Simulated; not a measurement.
# Sr2NdFeO6, a composed functional +U: a self-consistent calculation at fixed positions

Program: an electronic-structure code (development build), plane waves with its own PAW datasets. The cell is a known structure type with other elements put in, at an estimated volume. It was generated, and needn't be a real material.

## Input

Lengths are in Å, energies in eV and positions fractional. Keys for the starting density, mixing and convergence are left out.

```yaml
crystal:
  lattice:
    - [0.0, 5.763859, 0.0]
    - [5.763859, 0.0, 0.0]
    - [2.881929, 2.881929, -4.089331]
  atoms:
    - { symbol: Sr, position: [0.75, 0.25, 0.5] }
    - { symbol: Sr, position: [0.25, 0.75, 0.5] }
    - { symbol: Nd, position: [0.5, 0.5, 0.0] }
    - { symbol: Fe, position: [0.0, 0.0, 0.0] }
    - { symbol: O, position: [0.235, 0.235, 0.53] }
    - { symbol: O, position: [0.765, 0.765, 0.47] }
    - { symbol: O, position: [0.248, 0.248, 0.0] }
    - { symbol: O, position: [0.248, 0.752, 0.0] }
    - { symbol: O, position: [0.752, 0.752, 0.0] }
    - { symbol: O, position: [0.752, 0.248, 0.0] }
kpoints:
  mp_grid: { grid: [4, 4, 5], shift: [0.0, 0.0, 0.5] }
magnetization:
  spin_polarized: false
scf:
  occupations: { method: fermi_dirac }
hamiltonian:
  pseudopotentials: { kind: paw }
  xc: { exchange: r2scan, correlation: pbe }
  hubbard:
    projectors: all-electron-ortho-atomic
    sites:
      - { species: Fe, l: d, u_eff: 1.59 }
      - { species: Nd, l: f, u_eff: 5.99 }
basis:
  ecutwfc: 500
```

## Result

- Free energy: -22353.2410 eV per cell, -2235.3241 eV per atom (its zero depends on the PAW datasets)
- Energy extrapolated to zero smearing: -22353.1955 eV per cell
- Valence electrons: 86
- k-points at the start of the run: 42 (the crystal's symmetry wasn't imposed)
- Spin: not polarised

Electrons near each atom are the smooth valence density's integral over a sphere (radii in Å: Sr 1.40, Nd 1.40, Fe 1.40, O 0.95). The spheres may overlap, only waves up to 11 Å⁻¹ are summed, and the values aren't ionic charges.

| Atom | Electrons |
|---|---|
| Sr 1 | 7.95 |
| Sr 2 | 7.95 |
| Nd 3 | 12.24 |
| Fe 4 | 16.18 |
| O 5 | 5.71 |
| O 6 | 5.71 |
| O 7 | 5.73 |
| O 8 | 5.73 |
| O 9 | 5.73 |
| O 10 | 5.73 |

Eigenvalues of the Hubbard occupation matrices (for one spin):

- Nd 3 4f: 0.03 0.03 0.04 0.09 0.14 0.15 0.99
- Fe 4 3d: 0.34 0.36 0.41 0.97 0.98

Long-wave Fourier components of the smooth valence density, as its integral over the cell times exp(-iG·r), in electrons:

| h k l | d, Å | Re | Im |
|---|---|---|---|
| 0 1 0 | 4.711 | 5.00 | 0.00 |
| 1 0 0 | 4.711 | 5.01 | 0.00 |
| 0 1 1 | 4.711 | 5.00 | 0.00 |
| 1 0 1 | 4.711 | 5.02 | 0.00 |
| 0 0 1 | 4.089 | 20.1 | 0.00 |
| 1 -1 0 | 4.076 | 19.8 | 0.00 |
| 1 1 1 | 4.076 | 19.8 | 0.00 |
| 1 1 0 | 2.887 | 17.1 | 0.00 |
| 1 -1 1 | 2.887 | 17.2 | 0.00 |
| 1 -1 -1 | 2.887 | 17.1 | 0.00 |
| 1 1 2 | 2.887 | 17.2 | 0.00 |
| 0 2 1 | 2.882 | 16.8 | 0.00 |
| 2 0 1 | 2.882 | 17.0 | 0.00 |
| 0 1 -1 | 2.465 | 3.18 | 0.00 |

This state isn't known to be the ground state.
